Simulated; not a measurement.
# Ni4Dy2, r2SCAN: a self-consistent calculation at fixed positions

Program: an electronic-structure code (development build), plane waves with its own PAW datasets. The cell is a known structure type with other elements put in, at an estimated volume. It was generated, and needn't be a real material.

## Input

Lengths are in Å, energies in eV and positions fractional. Keys for the starting density, mixing and convergence are left out.

```yaml
crystal:
  lattice:
    - [0.0, 3.664773, 3.664773]
    - [3.664773, 0.0, 3.664773]
    - [3.664773, 3.664773, 0.0]
  atoms:
    - { symbol: Ni, position: [0.625, 0.625, 0.625] }
    - { symbol: Ni, position: [0.125, 0.625, 0.625] }
    - { symbol: Ni, position: [0.625, 0.625, 0.125] }
    - { symbol: Ni, position: [0.625, 0.125, 0.625] }
    - { symbol: Dy, position: [0.0, 0.0, 0.0] }
    - { symbol: Dy, position: [0.25, 0.25, 0.25] }
kpoints:
  mp_grid: { grid: [4, 4, 4], shift: [0.0, 0.0, 0.0] }
magnetization:
  spin_polarized: false
scf:
  occupations: { method: methfessel_paxton, width: 0.0312 }
hamiltonian:
  pseudopotentials: { kind: paw }
  xc: r2scan
basis:
  ecutwfc: 500
```

## Result

- Free energy: -44609.5061 eV per cell, -7434.9177 eV per atom (its zero depends on the PAW datasets)
- Energy extrapolated to zero smearing: -44609.5061 eV per cell
- Valence electrons: 112
- k-points at the start of the run: 36 (the crystal's symmetry wasn't imposed)
- Spin: not polarised

Electrons near each atom are the smooth valence density's integral over a sphere (radii in Å: Ni 1.38, Dy 1.40). The spheres may overlap, only waves up to 11 Å⁻¹ are summed, and the values aren't ionic charges.

| Atom | Electrons |
|---|---|
| Ni 1 | 17.63 |
| Ni 2 | 17.63 |
| Ni 3 | 17.63 |
| Ni 4 | 17.63 |
| Dy 5 | 17.94 |
| Dy 6 | 17.94 |

Long-wave Fourier components of the smooth valence density, as its integral over the cell times exp(-iG·r), in electrons:

| h k l | d, Å | Re | Im |
|---|---|---|---|
| 0 0 1 | 4.232 | -6.61 | 6.61 |
| 0 1 0 | 4.232 | -6.61 | 6.61 |
| 1 0 0 | 4.232 | -6.61 | 6.61 |
| 1 1 1 | 4.232 | -6.61 | -6.61 |
| 0 1 -1 | 2.591 | 22.4 | 0.00 |
| 1 0 -1 | 2.591 | 22.4 | 0.00 |
| 1 1 2 | 2.591 | 22.4 | 0.00 |
| 1 2 1 | 2.591 | 22.4 | 0.00 |
| 1 -1 0 | 2.591 | 22.4 | 0.00 |
| 2 1 1 | 2.591 | 22.4 | 0.00 |
| 0 1 2 | 2.210 | 25.7 | 25.7 |
| 0 2 1 | 2.210 | 25.7 | 25.7 |
| 1 0 2 | 2.210 | 25.7 | 25.7 |
| 1 1 -1 | 2.210 | 25.7 | -25.7 |

This state isn't known to be the ground state.
